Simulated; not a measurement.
# CdNi3Mg, PBEsol: a self-consistent calculation at fixed positions

Program: an electronic-structure code (development build), plane waves with its own PAW datasets. The cell is a known structure type with other elements put in, at an estimated volume. It was generated, and needn't be a real material.

## Input

Lengths are in Å, energies in eV and positions fractional. Keys for the starting density, mixing and convergence are left out.

```yaml
crystal:
  lattice:
    - [4.004007, 0.0, 0.0]
    - [0.0, 4.004007, 0.0]
    - [0.0, 0.0, 4.004007]
  atoms:
    - { symbol: Cd, position: [0.0, 0.0, 0.0] }
    - { symbol: Ni, position: [0.0, 0.5, 0.5] }
    - { symbol: Ni, position: [0.5, 0.0, 0.5] }
    - { symbol: Ni, position: [0.5, 0.5, 0.0] }
    - { symbol: Mg, position: [0.5, 0.5, 0.5] }
kpoints:
  mp_grid: { grid: [5, 5, 5], shift: [0.5, 0.5, 0.5] }
magnetization:
  spin_polarized: false
scf:
  occupations: { method: fermi_dirac }
  lower_state_search: "off"
hamiltonian:
  pseudopotentials: { kind: paw }
  xc: pbesol
basis:
  ecutwfc: 420
```

## Result

- Free energy: -27504.9636 eV per cell, -5500.9927 eV per atom (its zero depends on the PAW datasets)
- Energy extrapolated to zero smearing: -27504.9225 eV per cell
- Valence electrons: 84
- k-points at the start of the run: 10
- Spin: not polarised

Electrons near each atom are the smooth valence density's integral over a sphere (radii in Å: Cd 1.40, Ni 1.38, Mg 1.40). The spheres may overlap, only waves up to 11 Å⁻¹ are summed, and the values aren't ionic charges.

| Atom | Electrons |
|---|---|
| Cd 1 | 18.73 |
| Ni 2 | 17.80 |
| Ni 3 | 17.80 |
| Ni 4 | 17.80 |
| Mg 5 | 11.98 |

Long-wave Fourier components of the smooth valence density, as its integral over the cell times exp(-iG·r), in electrons:

| h k l | d, Å | Re | Im |
|---|---|---|---|
| 0 0 1 | 4.004 | -7.56 | 0.00 |
| 0 1 0 | 4.004 | -7.56 | 0.00 |
| 1 0 0 | 4.004 | -7.56 | 0.00 |
| 0 1 1 | 2.831 | 6.60 | 0.00 |
| 0 1 -1 | 2.831 | 6.60 | 0.00 |
| 1 0 1 | 2.831 | 6.60 | 0.00 |
| 1 0 -1 | 2.831 | 6.60 | 0.00 |
| 1 1 0 | 2.831 | 6.60 | 0.00 |
| 1 -1 0 | 2.831 | 6.60 | 0.00 |
| 1 1 1 | 2.312 | 39.7 | 0.00 |
| 1 1 -1 | 2.312 | 39.7 | 0.00 |
| 1 -1 1 | 2.312 | 39.7 | 0.00 |
| 1 -1 -1 | 2.312 | 39.7 | 0.00 |
| 0 0 2 | 2.002 | 46.5 | 0.00 |

This state isn't known to be the ground state.
